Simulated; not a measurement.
# Tm5N5, PBE: a self-consistent calculation at fixed positions

Program: an electronic-structure code (development build), plane waves with its own PAW datasets. The cell is a slab in vacuum. It was generated, and needn't be a real material.

## Input

Lengths are in Å, energies in eV and positions fractional. Keys for the starting density, mixing and convergence are left out.

```yaml
crystal:
  lattice:
    - [3.428603, 0.0, 0.0]
    - [1.79163, 2.954011, 0.0]
    - [0.0, 0.0, 24.659893]
  atoms:
    - { symbol: Tm, position: [0.07466, 0.068745, 0.024582] }
    - { symbol: Tm, position: [0.39393, 0.45372, 0.141967] }
    - { symbol: Tm, position: [0.691869, 0.818388, 0.252484] }
    - { symbol: Tm, position: [0.98372, 0.171542, 0.36432] }
    - { symbol: Tm, position: [0.313808, 0.548852, 0.481429] }
    - { symbol: "N", position: [0.717758, 0.783956, 0.085418] }
    - { symbol: "N", position: [0.04519, 0.11555, 0.198145] }
    - { symbol: "N", position: [0.349657, 0.487536, 0.3124] }
    - { symbol: "N", position: [0.651935, 0.874285, 0.422971] }
    - { symbol: "N", position: [0.97119, 0.208587, 0.535063] }
kpoints:
  mp_grid: { grid: [6, 6, 1], shift: [0.0, 0.5, 0.0] }
magnetization:
  spin_polarized: false
scf:
  occupations: { method: fermi_dirac }
  lower_state_search: "off"
hamiltonian:
  pseudopotentials: { kind: paw }
  xc: pbe
basis:
  ecutwfc: 420
```

## Result

- Free energy: -66484.7835 eV per cell, -6648.4784 eV per atom (its zero depends on the PAW datasets)
- Energy extrapolated to zero smearing: -66483.9836 eV per cell
- Valence electrons: 140
- k-points at the start of the run: 18
- Spin: not polarised

Electrons near each atom are the smooth valence density's integral over a sphere (radii in Å: Tm 1.40, N 1.02). The spheres may overlap, only waves up to 11 Å⁻¹ are summed, and the values aren't ionic charges.

| Atom | Electrons |
|---|---|
| Tm 1 | 20.93 |
| Tm 2 | 21.02 |
| Tm 3 | 21.02 |
| Tm 4 | 21.04 |
| Tm 5 | 20.97 |
| N 6 | 4.74 |
| N 7 | 4.82 |
| N 8 | 4.80 |
| N 9 | 4.72 |
| N 10 | 4.44 |

Long-wave Fourier components of the smooth valence density, as its integral over the cell times exp(-iG·r), in electrons:

| h k l | d, Å | Re | Im |
|---|---|---|---|
| 0 0 1 | 24.660 | -6.50 | -77.0 |
| 0 0 2 | 12.330 | 15.1 | -2.62 |
| 0 0 3 | 8.220 | -5.31 | -19.2 |
| 0 0 4 | 6.165 | 16.9 | -4.29 |
| 0 0 5 | 4.932 | -2.48 | -6.51 |
| 0 0 6 | 4.110 | 22.0 | -6.93 |
| 0 0 7 | 3.523 | -1.95 | -3.98 |
| 0 0 8 | 3.083 | 43.5 | -8.86 |
| 1 1 0 | 2.999 | 20.4 | -1.97 |
| 1 1 1 | 2.977 | -0.20 | -7.47 |
| 1 1 -1 | 2.977 | -3.39 | -6.53 |
| 0 1 0 | 2.954 | 1.46 | -5.82 |
| 0 1 1 | 2.933 | 15.2 | -3.35 |
| 0 1 -1 | 2.933 | 13.2 | -0.43 |

This state isn't known to be the ground state.
